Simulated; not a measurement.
# Rh4As4, r2SCAN with spin-orbit coupling: a self-consistent calculation at fixed positions

Program: an electronic-structure code (development build), plane waves with its own PAW datasets. The cell is strained, with displaced atoms. It was generated, and needn't be a real material.

## Input

Lengths are in Å, energies in eV and positions fractional. Keys for the starting density, mixing and convergence are left out.

```yaml
crystal:
  lattice:
    - [5.622613, 0.121616, -0.110841]
    - [0.077471, 3.649642, -0.009898]
    - [-0.118336, -0.016589, 6.036942]
  atoms:
    - { symbol: Rh, position: [0.05033, 0.26937, 0.23422] }
    - { symbol: Rh, position: [0.439406, 0.76112, 0.694062] }
    - { symbol: Rh, position: [0.572446, 0.274344, 0.298336] }
    - { symbol: Rh, position: [0.944822, 0.738238, 0.784147] }
    - { symbol: As, position: [0.199353, 0.226561, 0.577074] }
    - { symbol: As, position: [0.298207, 0.743656, 0.071428] }
    - { symbol: As, position: [0.741624, 0.245571, 0.926634] }
    - { symbol: As, position: [0.778491, 0.753007, 0.414632] }
kpoints:
  mp_grid: { grid: [3, 5, 3], shift: [0.0, 0.5, 0.5] }
magnetization:
  noncollinear: true
  spin_orbit: true
scf:
  occupations: { method: fermi_dirac }
hamiltonian:
  pseudopotentials: { kind: paw_fr }
  xc: r2scan
basis:
  ecutwfc: 500
```

## Result

- Free energy: -45082.1951 eV per cell, -5635.2744 eV per atom (its zero depends on the PAW datasets)
- Energy extrapolated to zero smearing: -45082.1271 eV per cell
- Valence electrons: 128
- k-points at the start of the run: 23
- Spin: spinor wavefunctions, with every site's spin moment under 0.01 μB

Electrons near each atom are the smooth valence density's integral over a sphere (radii in Å: Rh 1.40, As 1.40). The spheres may overlap, only waves up to 11 Å⁻¹ are summed, and the values aren't ionic charges.

| Atom | Electrons |
|---|---|
| Rh 1 | 16.69 |
| Rh 2 | 16.57 |
| Rh 3 | 16.71 |
| Rh 4 | 16.69 |
| As 5 | 14.72 |
| As 6 | 14.28 |
| As 7 | 14.48 |
| As 8 | 14.75 |

Long-wave Fourier components of the smooth valence density, as the integral over the cell of the density times exp(-iG·r), in electrons:

| h k l | d, Å | Re | Im |
|---|---|---|---|
| 0 0 1 | 6.033 | -4.28 | -0.96 |
| 1 0 0 | 5.615 | 2.78 | 2.45 |
| 1 0 -1 | 4.193 | 0.05 | -0.49 |
| 1 0 1 | 4.033 | 5.36 | 2.18 |
| 0 1 0 | 3.647 | -1.69 | 0.29 |
| 0 1 -1 | 3.127 | 21.9 | -2.86 |
| 1 1 0 | 3.120 | 1.41 | -5.84 |
| 0 1 1 | 3.115 | -25.1 | 4.77 |
| 0 0 2 | 3.017 | -14.6 | 2.29 |
| 1 -1 0 | 3.001 | -2.63 | 2.83 |
| 2 0 0 | 2.808 | -4.69 | 1.60 |
| 1 1 -1 | 2.800 | 28.0 | 3.91 |
| 1 1 1 | 2.743 | 28.3 | 1.16 |
| 1 -1 -1 | 2.706 | -30.7 | 2.48 |

This state isn't known to be the ground state.
